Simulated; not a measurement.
# Ga2Pt2Mg2, a composed functional: a self-consistent calculation at fixed positions

Program: an electronic-structure code (development build), plane waves with its own PAW datasets. The cell is a known structure type with other elements put in, at an estimated volume, with no exact symmetry. It was generated, and needn't be a real material.

## Input

Lengths are in Å, energies in eV and positions fractional. Keys for the starting density, mixing and convergence are left out.

```yaml
crystal:
  lattice:
    - [4.21151154, 0.02264361, -0.0721066]
    - [-2.08614506, 3.71675637, -0.03264259]
    - [-0.09289895, -0.102196, 5.70531468]
  atoms:
    - { symbol: Ga, position: [0.328328, 0.652291, 0.744566] }
    - { symbol: Ga, position: [0.650953, 0.336052, 0.245265] }
    - { symbol: Pt, position: [0.316355, 0.664832, 0.258621] }
    - { symbol: Pt, position: [0.657376, 0.315042, 0.750741] }
    - { symbol: Mg, position: [0.997199, 0.015537, 0.003325] }
    - { symbol: Mg, position: [0.01322, 0.014211, 0.510294] }
kpoints:
  mp_grid: { grid: [5, 5, 3], shift: [0.5, 0.5, 0.0] }
magnetization:
  spin_polarized: false
scf:
  occupations: { method: fermi_dirac }
  lower_state_search: "off"
hamiltonian:
  pseudopotentials: { kind: paw }
  xc:
    exchange: { pbe: { weight: 1.0, kappa: 0.501, mu: 0.264 } }
    correlation: lda
basis:
  ecutwfc: 420
```

## Result

- Free energy: -36860.3447 eV per cell, -6143.3908 eV per atom (its zero depends on the PAW datasets)
- Energy extrapolated to zero smearing: -36860.3176 eV per cell
- Valence electrons: 82
- k-points at the start of the run: 38
- Spin: not polarised

Electrons near each atom are the smooth valence density's integral over a sphere (radii in Å: Ga 1.40, Pt 1.40, Mg 1.40). The spheres may overlap, only waves up to 11 Å⁻¹ are summed, and the values aren't ionic charges.

| Atom | Electrons |
|---|---|
| Ga 1 | 12.54 |
| Ga 2 | 12.52 |
| Pt 3 | 17.30 |
| Pt 4 | 17.32 |
| Mg 5 | 9.19 |
| Mg 6 | 9.23 |

Long-wave Fourier components of the smooth valence density, as its integral over the cell times exp(-iG·r), in electrons:

| h k l | d, Å | Re | Im |
|---|---|---|---|
| 0 0 1 | 5.700 | -0.81 | 0.41 |
| 0 1 0 | 3.726 | -7.27 | -2.63 |
| 1 0 0 | 3.681 | -7.41 | -2.23 |
| 1 -1 0 | 3.650 | -7.50 | 0.43 |
| 0 1 -1 | 3.172 | -4.40 | -2.20 |
| 1 0 -1 | 3.160 | 4.37 | 2.18 |
| 1 -1 -1 | 3.089 | -1.43 | -0.47 |
| 0 1 1 | 3.069 | 4.75 | -0.11 |
| 1 -1 1 | 3.059 | 1.98 | -0.10 |
| 1 0 1 | 3.028 | -3.50 | 1.53 |
| 0 0 2 | 2.850 | -24.6 | -1.11 |
| 1 0 -2 | 2.306 | 27.6 | 1.66 |
| 0 1 -2 | 2.304 | 28.8 | 0.65 |
| 1 -1 -2 | 2.259 | 27.9 | 2.30 |

This state isn't known to be the ground state.
